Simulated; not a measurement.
# PdNiO2, HSE06: a self-consistent calculation at fixed positions

Program: an electronic-structure code (development build), plane waves with its own PAW datasets. The cell is a known structure type with other elements put in, then strained and with its atoms displaced. It was generated, and needn't be a real material.

## Input

Lengths are in Å, energies in eV and positions fractional. Keys for the starting density, mixing and convergence are left out.

```yaml
crystal:
  lattice:
    - [1.415686, 2.518472, -0.01411]
    - [-1.407966, 2.514015, 0.03261]
    - [-0.100447, -1.655119, 6.003735]
  atoms:
    - { symbol: Pd, position: [0.999981, 0.991017, 0.98942], spin: 1.0 }
    - { symbol: Ni, position: [0.509416, 0.498001, 0.500147], spin: 2.0 }
    - { symbol: O, position: [0.107823, 0.122665, 0.332296] }
    - { symbol: O, position: [0.878161, 0.896781, 0.665625] }
kpoints:
  mp_grid: { grid: [7, 7, 3], shift: [0, 0, 0] }
magnetization:
  spin_polarized: true
scf:
  occupations: { method: fermi_dirac }
hamiltonian:
  pseudopotentials: { kind: paw }
  xc: hse06
basis:
  ecutwfc: 420
```

## Result

- Free energy: -13945.5451 eV per cell, -3486.3863 eV per atom (its zero depends on the PAW datasets)
- Energy extrapolated to zero smearing: -13945.5351 eV per cell
- Valence electrons: 48
- k-points at the start of the run: 74
- Spin: collinear
- Total spin moment of the cell: about 1.2 μB

Electrons near each atom are the smooth valence density's integral over a sphere (radii in Å: Pd 1.40, Ni 1.38, O 0.95). The spheres may overlap, only waves up to 11 Å⁻¹ are summed, and the values aren't ionic charges. The spin moments are the program's own, from other spheres that don't overlap.

| Atom | Electrons | Spin moment, μB |
|---|---|---|
| Pd 1 | 17.37 | 0.06 |
| Ni 2 | 18.54 | 1.11 |
| O 3 | 5.72 | 0.00 |
| O 4 | 5.78 | 0.00 |

Long-wave Fourier components of the smooth valence density, as its integral over the cell times exp(-iG·r), in electrons:

| h k l | d, Å | Re | Im |
|---|---|---|---|
| 0 0 1 | 6.007 | -6.18 | 1.02 |
| 0 0 2 | 3.004 | 20.5 | 1.47 |
| 1 1 -1 | 2.490 | 3.61 | 0.31 |
| 0 1 0 | 2.446 | 3.22 | 0.04 |
| 1 0 0 | 2.434 | 3.14 | 0.96 |
| 1 1 0 | 2.428 | 22.5 | -0.04 |
| 1 0 -1 | 2.393 | 22.6 | -1.25 |
| 0 1 -1 | 2.352 | 22.3 | -0.03 |
| 1 1 -2 | 2.190 | 13.3 | -0.96 |
| 0 1 1 | 2.188 | 13.2 | 1.51 |
| 1 0 1 | 2.140 | 12.9 | -0.43 |
| 1 1 1 | 2.071 | -8.76 | 1.54 |
| 1 0 -2 | 2.059 | -8.86 | -0.60 |
| 0 0 3 | 2.002 | 3.04 | 1.67 |

This state isn't known to be the ground state.
